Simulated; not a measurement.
# P2ZnTe4, a composed functional: a self-consistent calculation at fixed positions

Program: an electronic-structure code (development build), plane waves with its own PAW datasets. The cell is a known structure type with other elements put in, at an estimated volume. It was generated, and needn't be a real material.

## Input

Lengths are in Å, energies in eV and positions fractional. Keys for the starting density, mixing and convergence are left out.

```yaml
crystal:
  lattice:
    - [0.0, 6.009196, 0.0]
    - [6.009196, 0.0, 0.0]
    - [3.004598, 3.004598, -6.007232]
  atoms:
    - { symbol: P, position: [0.5, 0.5, 0.0] }
    - { symbol: P, position: [0.75, 0.25, 0.5] }
    - { symbol: Zn, position: [0.0, 0.0, 0.0] }
    - { symbol: Te, position: [0.375, 0.375, 0.75] }
    - { symbol: Te, position: [0.625, 0.125, 0.25] }
    - { symbol: Te, position: [0.875, 0.875, 0.75] }
    - { symbol: Te, position: [0.125, 0.625, 0.25] }
kpoints:
  mp_grid: { grid: [4, 4, 3], shift: [0.0, 0.0, 0.5] }
magnetization:
  spin_polarized: false
scf:
  occupations: { method: fermi_dirac }
  lower_state_search: "off"
hamiltonian:
  pseudopotentials: { kind: paw }
  xc: { exchange: slater, correlation: pbe }
basis:
  ecutwfc: 420
```

## Result

- Free energy: -31703.1299 eV per cell, -4529.0186 eV per atom (its zero depends on the PAW datasets)
- Energy extrapolated to zero smearing: -31703.0832 eV per cell
- Valence electrons: 86
- k-points at the start of the run: 26
- Spin: not polarised

Electrons near each atom are the smooth valence density's integral over a sphere (radii in Å: P 1.39, Zn 1.40, Te 1.40). The spheres may overlap, only waves up to 11 Å⁻¹ are summed, and the values aren't ionic charges.

| Atom | Electrons |
|---|---|
| P 1 | 4.32 |
| P 2 | 4.31 |
| Zn 3 | 11.35 |
| Te 4 | 14.08 |
| Te 5 | 14.08 |
| Te 6 | 14.08 |
| Te 7 | 14.08 |

Long-wave Fourier components of the smooth valence density, as its integral over the cell times exp(-iG·r), in electrons:

| h k l | d, Å | Re | Im |
|---|---|---|---|
| 0 0 1 | 6.007 | 10.7 | 0.00 |
| 0 1 0 | 5.374 | 6.98 | -3.47 |
| 1 0 0 | 5.374 | 6.98 | 3.47 |
| 0 1 1 | 5.374 | 6.98 | 3.47 |
| 1 0 1 | 5.374 | 6.98 | -3.47 |
| 1 1 1 | 4.249 | 9.69 | 0.00 |
| 1 -1 0 | 4.249 | 9.69 | 0.00 |
| 1 1 0 | 3.469 | 13.4 | 41.9 |
| 1 -1 1 | 3.469 | 13.4 | 41.9 |
| 1 -1 -1 | 3.469 | 13.4 | -41.9 |
| 1 1 2 | 3.469 | 13.4 | -41.9 |
| 0 1 -1 | 3.333 | 6.85 | 1.92 |
| 1 0 -1 | 3.333 | 6.85 | -1.92 |
| 0 1 2 | 3.333 | 6.85 | -1.92 |

This state isn't known to be the ground state.
